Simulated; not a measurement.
# AlTiCu2, PBE: a self-consistent calculation at fixed positions

Program: an electronic-structure code (development build), plane waves with its own PAW datasets. The cell is strained, with displaced atoms. It was generated, and needn't be a real material.

## Input

Lengths are in Å, energies in eV and positions fractional. Keys for the starting density, mixing and convergence are left out.

```yaml
crystal:
  lattice:
    - [0.005726, 3.005786, 3.031464]
    - [3.016663, 0.007691, 3.029499]
    - [3.020135, 3.007293, 0.004219]
  atoms:
    - { symbol: Al, position: [0.986714, 0.044382, 0.948616] }
    - { symbol: Ti, position: [0.491286, 0.564804, 0.475668] }
    - { symbol: Cu, position: [0.194724, 0.281016, 0.290473] }
    - { symbol: Cu, position: [0.759306, 0.783025, 0.680698] }
kpoints:
  mp_grid: { grid: [5, 5, 5], shift: [0.5, 0.5, 0.5] }
magnetization:
  spin_polarized: false
scf:
  occupations: { method: fermi_dirac }
  lower_state_search: "off"
hamiltonian:
  pseudopotentials: { kind: paw }
  xc: pbe
basis:
  ecutwfc: 420
```

## Result

- Free energy: -16288.3947 eV per cell, -4072.0987 eV per atom (its zero depends on the PAW datasets)
- Energy extrapolated to zero smearing: -16288.3672 eV per cell
- Valence electrons: 53
- k-points at the start of the run: 63
- Spin: not polarised

Electrons near each atom are the smooth valence density's integral over a sphere (radii in Å: Al 1.40, Ti 1.40, Cu 1.40). The spheres may overlap, only waves up to 11 Å⁻¹ are summed, and the values aren't ionic charges.

| Atom | Electrons |
|---|---|
| Al 1 | 2.39 |
| Ti 2 | 11.02 |
| Cu 3 | 18.91 |
| Cu 4 | 18.88 |

Long-wave Fourier components of the smooth valence density, as the integral over the cell of the density times exp(-iG·r), in electrons:

| h k l | d, Å | Re | Im |
|---|---|---|---|
| 1 1 1 | 3.489 | -2.88 | 1.91 |
| 0 0 1 | 3.482 | -17.7 | -1.89 |
| 1 0 0 | 3.480 | -1.04 | 0.54 |
| 0 1 0 | 3.477 | -6.40 | 2.95 |
| 1 1 0 | 3.028 | -21.2 | -1.06 |
| 0 1 1 | 3.015 | -19.8 | 1.22 |
| 1 0 1 | 3.003 | -20.5 | -5.00 |
| 1 2 1 | 2.138 | 27.5 | -6.86 |
| 1 0 -1 | 2.136 | 25.3 | 0.60 |
| 2 1 1 | 2.134 | 28.4 | 3.46 |
| 1 1 2 | 2.131 | 26.0 | 2.33 |
| 0 1 -1 | 2.130 | 25.7 | -9.10 |
| 1 -1 0 | 2.124 | 26.4 | 10.1 |
| 2 2 1 | 1.826 | -2.20 | 2.20 |

This state isn't known to be the ground state.
